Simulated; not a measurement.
# Bi2, PBE: a self-consistent calculation at fixed positions

Program: an electronic-structure code (development build), plane waves with its own PAW datasets. The cell is a known structure type with other elements put in, then strained and with its atoms displaced. It was generated, and needn't be a real material.

## Input

Lengths are in Å, energies in eV and positions fractional. Keys for the starting density, mixing and convergence are left out.

```yaml
crystal:
  lattice:
    - [7.438032, 0.044246, -0.099401]
    - [0.044246, 7.433593, -0.064222]
    - [-0.072016, -0.046528, 5.368987]
  atoms:
    - { symbol: Bi, position: [0.750048, 0.275849, 0.084013] }
    - { symbol: Bi, position: [0.345934, 0.735702, 0.966658] }
kpoints:
  mp_grid: { grid: [3, 3, 4], shift: [0.5, 0.0, 0.5] }
magnetization:
  spin_polarized: false
scf:
  occupations: { method: fermi_dirac, width: 0.0116 }
  lower_state_search: "off"
hamiltonian:
  pseudopotentials: { kind: paw }
  xc: pbe
basis:
  ecutwfc: 420
```

## Result

- Free energy: -24787.4419 eV per cell, -12393.7210 eV per atom (its zero depends on the PAW datasets)
- Energy extrapolated to zero smearing: -24787.4418 eV per cell
- Valence electrons: 30
- k-points at the start of the run: 18
- Spin: not polarised

Electrons near each atom are the smooth valence density's integral over a sphere (radii in Å: Bi 1.40). The spheres may overlap, only waves up to 11 Å⁻¹ are summed, and the values aren't ionic charges.

| Atom | Electrons |
|---|---|
| Bi 1 | 12.58 |
| Bi 2 | 12.58 |

Long-wave Fourier components of the smooth valence density, as its integral over the cell times exp(-iG·r), in electrons:

| h k l | d, Å | Re | Im |
|---|---|---|---|
| 1 0 0 | 7.436 | -7.58 | 2.36 |
| 0 1 0 | 7.432 | -3.35 | 0.12 |
| 0 0 1 | 5.367 | 21.8 | -3.49 |
| 1 1 0 | 5.287 | 21.8 | -7.65 |
| 1 -1 0 | 5.226 | -20.5 | 5.56 |
| 1 0 -1 | 4.408 | -13.2 | 1.89 |
| 0 1 -1 | 4.387 | 5.03 | 0.62 |
| 0 1 1 | 4.316 | -9.81 | 1.94 |
| 1 0 1 | 4.298 | 1.18 | -0.58 |
| 1 1 -1 | 3.826 | 16.4 | -2.95 |
| 1 -1 -1 | 3.757 | -13.3 | 1.42 |
| 1 -1 1 | 3.732 | -17.3 | 7.83 |
| 2 0 0 | 3.718 | -12.9 | 8.87 |
| 0 2 0 | 3.716 | -18.3 | 1.33 |

This state isn't known to be the ground state.
